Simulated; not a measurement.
# SrAs4Rh6, PBE: a self-consistent calculation at fixed positions

Program: an electronic-structure code (development build), plane waves with its own PAW datasets. The cell is strained, with displaced atoms. It was generated, and needn't be a real material.

## Input

Lengths are in Å, energies in eV and positions fractional. Keys for the starting density, mixing and convergence are left out.

```yaml
crystal:
  lattice:
    - [7.334424, -0.006084, 0.050365]
    - [-3.672481, 6.14378, 0.048237]
    - [0.02669, 0.044927, 3.891511]
  atoms:
    - { symbol: Sr, position: [0.033502, 0.026866, 0.007791] }
    - { symbol: As, position: [0.803139, 0.191144, 0.455946] }
    - { symbol: As, position: [0.397742, 0.210004, 0.520756] }
    - { symbol: As, position: [0.79374, 0.595808, 0.537719] }
    - { symbol: Rh, position: [0.547663, 0.471253, 0.009529] }
    - { symbol: Rh, position: [0.901878, 0.449824, 0.003466] }
    - { symbol: Rh, position: [0.547617, 0.05291, 0.038477] }
    - { symbol: As, position: [0.345334, 0.697989, 0.017005] }
    - { symbol: Rh, position: [0.208918, 0.828147, 0.495194] }
    - { symbol: Rh, position: [0.587086, 0.789722, 0.488302] }
    - { symbol: Rh, position: [0.210854, 0.406615, 0.532949] }
kpoints:
  mp_grid: { grid: [3, 3, 5], shift: [0.5, 0.5, 0.5] }
magnetization:
  spin_polarized: false
scf:
  occupations: { method: gaussian, width: 0.1692 }
  lower_state_search: "off"
hamiltonian:
  pseudopotentials: { kind: paw }
  xc: pbe
basis:
  ecutwfc: 420
```

## Result

- Free energy: -61390.7974 eV per cell, -5580.9816 eV per atom (its zero depends on the PAW datasets)
- Energy extrapolated to zero smearing: -61390.7627 eV per cell
- Valence electrons: 172
- k-points at the start of the run: 23
- Spin: not polarised

Electrons near each atom are the smooth valence density's integral over a sphere (radii in Å: Sr 1.40, As 1.40, Rh 1.40). The spheres may overlap, only waves up to 11 Å⁻¹ are summed, and the values aren't ionic charges.

| Atom | Electrons |
|---|---|
| Sr 1 | 8.21 |
| As 2 | 14.54 |
| As 3 | 14.51 |
| As 4 | 14.45 |
| Rh 5 | 16.49 |
| Rh 6 | 16.46 |
| Rh 7 | 16.69 |
| As 8 | 14.71 |
| Rh 9 | 16.45 |
| Rh 10 | 16.51 |
| Rh 11 | 16.38 |

Long-wave Fourier components of the smooth valence density, as its integral over the cell times exp(-iG·r), in electrons:

| h k l | d, Å | Re | Im |
|---|---|---|---|
| 1 -1 0 | 6.302 | -18.6 | 0.41 |
| 1 0 0 | 6.291 | -24.4 | 1.00 |
| 0 1 0 | 6.139 | -15.9 | 0.71 |
| 0 0 1 | 3.890 | -16.4 | -3.30 |
| 2 -1 0 | 3.667 | -3.15 | -7.52 |
| 1 -2 0 | 3.577 | -9.56 | 6.11 |
| 1 1 0 | 3.571 | -1.15 | -12.0 |
| 1 0 1 | 3.345 | -3.07 | 9.95 |
| 0 1 1 | 3.322 | -7.17 | -8.17 |
| 1 -1 -1 | 3.311 | -15.8 | -9.03 |
| 1 -1 1 | 3.310 | -7.28 | 5.39 |
| 1 0 -1 | 3.274 | -10.6 | 3.12 |
| 0 1 -1 | 3.252 | -6.35 | 5.35 |
| 2 -2 0 | 3.151 | -2.26 | -11.7 |

This state isn't known to be the ground state.
